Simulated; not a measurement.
# SrC5O5, HSE06: a self-consistent calculation at fixed positions

Program: an electronic-structure code (development build), plane waves with its own PAW datasets. The system is an isolated atom, molecule or cluster in a periodic box.

## Input

Lengths are in Å, energies in eV and positions fractional. Keys for the starting density, mixing and convergence are left out.

```yaml
crystal:
  lattice:
    - [14.81514, 0.0, 0.0]
    - [0.0, 14.884544, 0.0]
    - [0.0, 0.0, 15.448322]
  atoms:
    - { symbol: Sr, position: [0.485620071, 0.492806139, 0.539852018] }
    - { symbol: C, position: [0.387193483, 0.631418085, 0.582077867] }
    - { symbol: O, position: [0.336010344, 0.682901274, 0.609149286] }
    - { symbol: C, position: [0.620451346, 0.427937782, 0.642202123] }
    - { symbol: O, position: [0.681415786, 0.400132392, 0.694473629] }
    - { symbol: C, position: [0.458030863, 0.414845707, 0.378188022] }
    - { symbol: O, position: [0.448980068, 0.371733072, 0.305526371] }
    - { symbol: C, position: [0.603097574, 0.613704222, 0.460557409] }
    - { symbol: O, position: [0.66125098, 0.661947809, 0.427561083] }
    - { symbol: C, position: [0.370251682, 0.37807613, 0.614481267] }
    - { symbol: O, position: [0.318584214, 0.317098726, 0.641534341] }
kpoints:
  mp_grid: { grid: [1, 1, 1], shift: [0, 0, 0] }
magnetization:
  spin_polarized: false
scf:
  occupations: { method: fermi_dirac, width: 0.084 }
hamiltonian:
  pseudopotentials: { kind: paw }
  xc: hse06
basis:
  ecutwfc: 420
```

## Result

- Free energy: -7625.1909 eV per cell, -693.1992 eV per atom (its zero depends on the PAW datasets)
- Valence electrons: 60
- k-points at the start of the run: 1
- Spin: not polarised

Electrons near each atom are the smooth valence density's integral over a sphere (radii in Å: Sr 1.40, C 1.06, O 0.95). The spheres may overlap, only waves up to 11 Å⁻¹ are summed, and the values aren't ionic charges.

| Atom | Electrons |
|---|---|
| Sr 1 | 8.05 |
| C 2 | 4.67 |
| O 3 | 5.96 |
| C 4 | 4.06 |
| O 5 | 5.74 |
| C 6 | 3.97 |
| O 7 | 5.71 |
| C 8 | 4.26 |
| O 9 | 5.83 |
| C 10 | 4.15 |
| O 11 | 5.78 |

Long-wave Fourier components of the smooth valence density, as its integral over the cell times exp(-iG·r), in electrons:

| h k l | d, Å | Re | Im |
|---|---|---|---|
| 0 0 1 | 15.448 | -42.2 | 12.0 |
| 0 1 0 | 14.884 | -41.5 | -4.27 |
| 1 0 0 | 14.815 | -41.4 | -4.09 |
| 0 1 1 | 10.719 | 32.8 | -10.3 |
| 0 1 -1 | 10.719 | 26.1 | 5.02 |
| 1 0 1 | 10.693 | 33.7 | -0.23 |
| 1 0 -1 | 10.693 | 25.9 | 7.11 |
| 1 1 0 | 10.500 | 26.5 | 3.34 |
| 1 -1 0 | 10.500 | 34.2 | -3.80 |
| 1 1 1 | 8.684 | -16.8 | 9.30 |
| 1 1 -1 | 8.684 | -20.1 | -8.48 |
| 1 -1 1 | 8.684 | -26.0 | -5.66 |
| 1 -1 -1 | 8.684 | -25.9 | 1.97 |
| 0 0 2 | 7.724 | 6.86 | -15.7 |

This state isn't known to be the ground state.
